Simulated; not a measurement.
# Cu2Si2Sr, r2SCAN: a self-consistent calculation at fixed positions

Program: an electronic-structure code (development build), plane waves with its own PAW datasets. The cell is a slab in vacuum. It was generated, and needn't be a real material.

## Input

Lengths are in Å, energies in eV and positions fractional. Keys for the starting density, mixing and convergence are left out.

```yaml
crystal:
  lattice:
    - [4.317569, 0.0, 0.0]
    - [0.004789, 4.333945, 0.0]
    - [0.0, 0.0, 20.84082228]
  atoms:
    - { symbol: Cu, position: [0.162274, 0.702698, 0.5897718] }
    - { symbol: Cu, position: [0.705651, 0.15898, 0.59214661] }
    - { symbol: Si, position: [0.661787, 0.663319, 0.52446998] }
    - { symbol: Si, position: [0.694613, 0.700221, 0.40785339] }
    - { symbol: Sr, position: [0.1773, 0.234916, 0.46012238] }
kpoints:
  mp_grid: { grid: [4, 4, 1], shift: [0.0, 0.5, 0.0] }
magnetization:
  spin_polarized: false
scf:
  occupations: { method: fermi_dirac }
  lower_state_search: "off"
hamiltonian:
  pseudopotentials: { kind: paw }
  xc: r2scan
efield:
  axis: 3
  dipole_correction: true
basis:
  ecutwfc: 500
```

## Result

- Free energy: -18093.2910 eV per cell, -3618.6582 eV per atom (its zero depends on the PAW datasets)
- Energy extrapolated to zero smearing: -18093.2526 eV per cell
- Valence electrons: 56
- k-points at the start of the run: 8
- Spin: not polarised

Electrons near each atom are the smooth valence density's integral over a sphere (radii in Å: Cu 1.40, Si 1.40, Sr 1.40). The spheres may overlap, only waves up to 11 Å⁻¹ are summed, and the values aren't ionic charges.

| Atom | Electrons |
|---|---|
| Cu 1 | 18.23 |
| Cu 2 | 18.19 |
| Si 3 | 3.29 |
| Si 4 | 2.99 |
| Sr 5 | 8.02 |

Long-wave Fourier components of the smooth valence density, as its integral over the cell times exp(-iG·r), in electrons:

| h k l | d, Å | Re | Im |
|---|---|---|---|
| 0 0 1 | 20.841 | -48.4 | 16.4 |
| 0 0 2 | 10.420 | 28.3 | -27.1 |
| 0 0 3 | 6.947 | -3.34 | 28.2 |
| 0 0 4 | 5.210 | -18.1 | -19.5 |
| 0 1 0 | 4.334 | 2.88 | -0.54 |
| 1 0 0 | 4.318 | 5.05 | -0.02 |
| 0 1 1 | 4.243 | -3.89 | 3.25 |
| 0 1 -1 | 4.243 | -0.72 | -1.43 |
| 1 0 1 | 4.228 | -6.24 | 2.30 |
| 1 0 -1 | 4.228 | -2.74 | -1.04 |
| 0 0 5 | 4.168 | 29.9 | 4.15 |
| 0 1 2 | 4.002 | 4.01 | -5.52 |
| 0 1 -2 | 4.002 | -2.46 | 1.92 |
| 1 0 2 | 3.989 | 6.17 | -4.71 |

This state isn't known to be the ground state.
